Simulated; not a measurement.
# SiFe2V, r2SCAN: a self-consistent calculation at fixed positions

Program: an electronic-structure code (development build), plane waves with its own PAW datasets. The cell is strained, with displaced atoms. It was generated, and needn't be a real material.

## Input

Lengths are in Å, energies in eV and positions fractional. Keys for the starting density, mixing and convergence are left out.

```yaml
crystal:
  lattice:
    - [0.087674, 2.878057, 2.985282]
    - [2.864979, 0.110779, 2.962177]
    - [2.915017, 2.90499, 0.060741]
  atoms:
    - { symbol: Si, position: [0.423375, 0.542631, 0.520387] }
    - { symbol: Fe, position: [0.240242, 0.311639, 0.243672] }
    - { symbol: Fe, position: [0.763639, 0.699609, 0.780909] }
    - { symbol: V, position: [0.946431, 0.978012, 0.996221] }
kpoints:
  mp_grid: { grid: [6, 6, 5], shift: [0.5, 0.5, 0.5] }
magnetization:
  spin_polarized: false
scf:
  occupations: { method: fermi_dirac }
  lower_state_search: "off"
hamiltonian:
  pseudopotentials: { kind: paw }
  xc: r2scan
basis:
  ecutwfc: 500
```

## Result

- Free energy: -12527.8300 eV per cell, -3131.9575 eV per atom (its zero depends on the PAW datasets)
- Energy extrapolated to zero smearing: -12527.7679 eV per cell
- Valence electrons: 49
- k-points at the start of the run: 90
- Spin: not polarised

Electrons near each atom are the smooth valence density's integral over a sphere (radii in Å: Si 1.40, Fe 1.40, V 1.40). The spheres may overlap, only waves up to 11 Å⁻¹ are summed, and the values aren't ionic charges.

| Atom | Electrons |
|---|---|
| Si 1 | 3.88 |
| Fe 2 | 16.37 |
| Fe 3 | 16.30 |
| V 4 | 12.74 |

Long-wave Fourier components of the smooth valence density, as the integral over the cell of the density times exp(-iG·r), in electrons:

| h k l | d, Å | Re | Im |
|---|---|---|---|
| 1 1 1 | 3.419 | 10.5 | 3.76 |
| 0 0 1 | 3.326 | 10.4 | 0.20 |
| 1 0 0 | 3.280 | 8.98 | 2.27 |
| 0 1 0 | 3.245 | -0.91 | 1.88 |
| 1 1 0 | 2.942 | -13.6 | 5.12 |
| 0 1 1 | 2.844 | -12.8 | 3.37 |
| 1 0 1 | 2.833 | -13.4 | 5.17 |
| 2 1 1 | 2.070 | 21.1 | 2.01 |
| 1 1 2 | 2.057 | 22.0 | -0.54 |
| 1 2 1 | 2.057 | 19.5 | 1.04 |
| 1 0 -1 | 2.033 | 22.4 | 2.87 |
| 0 1 -1 | 2.012 | 20.6 | 1.25 |
| 1 -1 0 | 1.960 | 20.2 | 1.41 |
| 2 2 1 | 1.791 | -3.37 | 5.18 |

This state isn't known to be the ground state. Spin polarisation was switched off, and a magnetic state may lie much lower.
